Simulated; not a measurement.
# Rh3LaSi2, PBE: a self-consistent calculation at fixed positions

Program: an electronic-structure code (development build), plane waves with its own PAW datasets. The cell is a known structure type with other elements put in, then strained and with its atoms displaced. It was generated, and needn't be a real material.

## Input

Lengths are in Å, energies in eV and positions fractional. Keys for the starting density, mixing and convergence are left out.

```yaml
crystal:
  lattice:
    - [5.765482, -0.004357, 0.024976]
    - [-2.886515, 4.979779, -0.008509]
    - [0.014308, 0.002632, 3.295755]
  atoms:
    - { symbol: Rh, position: [0.457083, 0.998318, 0.526404] }
    - { symbol: Rh, position: [0.529877, 0.516044, 0.476655] }
    - { symbol: Rh, position: [0.981427, 0.472218, 0.53356] }
    - { symbol: La, position: [0.99753, 0.019826, 0.026239] }
    - { symbol: Si, position: [0.326366, 0.662909, 0.959062] }
    - { symbol: Si, position: [0.72215, 0.366855, 0.982106] }
kpoints:
  mp_grid: { grid: [4, 4, 6], shift: [0.0, 0.5, 0.5] }
magnetization:
  spin_polarized: false
scf:
  occupations: { method: fermi_dirac, width: 0.0498 }
  lower_state_search: "off"
hamiltonian:
  pseudopotentials: { kind: paw }
  xc: pbe
basis:
  ecutwfc: 420
```

## Result

- Free energy: -26733.8775 eV per cell, -4455.6462 eV per atom (its zero depends on the PAW datasets)
- Energy extrapolated to zero smearing: -26733.8638 eV per cell
- Valence electrons: 70
- k-points at the start of the run: 48
- Spin: not polarised

Electrons near each atom are the smooth valence density's integral over a sphere (radii in Å: Rh 1.40, La 1.40, Si 1.40). The spheres may overlap, only waves up to 11 Å⁻¹ are summed, and the values aren't ionic charges.

| Atom | Electrons |
|---|---|
| Rh 1 | 16.58 |
| Rh 2 | 16.61 |
| Rh 3 | 17.09 |
| La 4 | 8.30 |
| Si 5 | 4.23 |
| Si 6 | 4.95 |

Long-wave Fourier components of the smooth valence density, as its integral over the cell times exp(-iG·r), in electrons:

| h k l | d, Å | Re | Im |
|---|---|---|---|
| 1 -1 0 | 4.992 | -9.41 | -2.89 |
| 1 0 0 | 4.986 | -7.89 | 0.90 |
| 0 1 0 | 4.978 | -9.69 | -1.52 |
| 0 0 1 | 3.296 | -26.8 | 2.49 |
| 2 -1 0 | 2.883 | -6.07 | 7.54 |
| 1 -2 0 | 2.878 | -4.96 | -4.03 |
| 1 1 0 | 2.874 | -4.66 | -9.75 |
| 1 0 1 | 2.760 | 12.9 | 1.05 |
| 1 -1 1 | 2.759 | 11.9 | -2.67 |
| 0 1 1 | 2.750 | 12.2 | 0.50 |
| 0 1 -1 | 2.746 | 11.5 | -0.04 |
| 1 -1 -1 | 2.742 | 11.6 | 9.21 |
| 1 0 -1 | 2.739 | 11.6 | -1.48 |
| 2 -2 0 | 2.496 | 27.8 | 2.64 |

This state isn't known to be the ground state.
